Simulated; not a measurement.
# Co4Eu2Si6, r2SCAN: a self-consistent calculation at fixed positions

Program: an electronic-structure code (development build), plane waves with its own PAW datasets. The cell is a known structure type with other elements put in, at an estimated volume. It was generated, and needn't be a real material.

## Input

Lengths are in Å, energies in eV and positions fractional. Keys for the starting density, mixing and convergence are left out.

```yaml
crystal:
  lattice:
    - [4.941141, 3.752944, 0.0]
    - [4.941141, -3.752944, 0.0]
    - [0.0, 0.0, -5.06606]
  atoms:
    - { symbol: Co, position: [0.209, 0.209, 0.0] }
    - { symbol: Co, position: [0.791, 0.791, 0.5] }
    - { symbol: Co, position: [0.791, 0.791, 0.0] }
    - { symbol: Co, position: [0.209, 0.209, 0.5] }
    - { symbol: Eu, position: [0.337, 0.663, 0.75] }
    - { symbol: Eu, position: [0.663, 0.337, 0.25] }
    - { symbol: Si, position: [0.551, 0.079, 0.75] }
    - { symbol: Si, position: [0.449, 0.921, 0.25] }
    - { symbol: Si, position: [0.079, 0.551, 0.25] }
    - { symbol: Si, position: [0.921, 0.449, 0.75] }
    - { symbol: Si, position: [0.935, 0.065, 0.75] }
    - { symbol: Si, position: [0.065, 0.935, 0.25] }
kpoints:
  mp_grid: { grid: [3, 3, 4], shift: [0.0, 0.0, 0.0] }
magnetization:
  spin_polarized: false
scf:
  occupations: { method: fermi_dirac, width: 0.1055 }
  lower_state_search: standard
hamiltonian:
  pseudopotentials: { kind: paw }
  xc: r2scan
basis:
  ecutwfc: 500
```

## Result

- Free energy: -41912.1006 eV per cell, -3492.6751 eV per atom (its zero depends on the PAW datasets)
- Energy extrapolated to zero smearing: -41911.9137 eV per cell
- Valence electrons: 126
- k-points at the start of the run: 19 (the crystal's symmetry wasn't imposed)
- Spin: not polarised

Electrons near each atom are the smooth valence density's integral over a sphere (radii in Å: Co 1.39, Eu 1.40, Si 1.40). The spheres may overlap, only waves up to 11 Å⁻¹ are summed, and the values aren't ionic charges.

| Atom | Electrons |
|---|---|
| Co 1 | 17.11 |
| Co 2 | 17.11 |
| Co 3 | 17.11 |
| Co 4 | 17.11 |
| Eu 5 | 14.75 |
| Eu 6 | 14.75 |
| Si 7 | 3.62 |
| Si 8 | 3.62 |
| Si 9 | 3.62 |
| Si 10 | 3.62 |
| Si 11 | 3.69 |
| Si 12 | 3.69 |

Long-wave Fourier components of the smooth valence density, as its integral over the cell times exp(-iG·r), in electrons:

| h k l | d, Å | Re | Im |
|---|---|---|---|
| 0 1 0 | 5.977 | 6.06 | 0.00 |
| 1 0 0 | 5.977 | 6.06 | 0.00 |
| 1 1 0 | 4.941 | -28.1 | 0.00 |
| 0 1 1 | 3.865 | -15.5 | 0.00 |
| 0 1 -1 | 3.865 | 15.5 | 0.00 |
| 1 0 1 | 3.865 | 15.5 | 0.00 |
| 1 0 -1 | 3.865 | -15.5 | 0.00 |
| 1 -1 0 | 3.753 | 40.7 | 0.00 |
| 1 2 0 | 3.016 | -43.0 | 0.00 |
| 2 1 0 | 3.016 | -43.0 | 0.00 |
| 1 -1 1 | 3.016 | -17.9 | 0.00 |
| 1 -1 -1 | 3.016 | 17.9 | 0.00 |
| 0 2 0 | 2.989 | -48.7 | 0.00 |
| 2 0 0 | 2.989 | -48.7 | 0.00 |

This state isn't known to be the ground state.
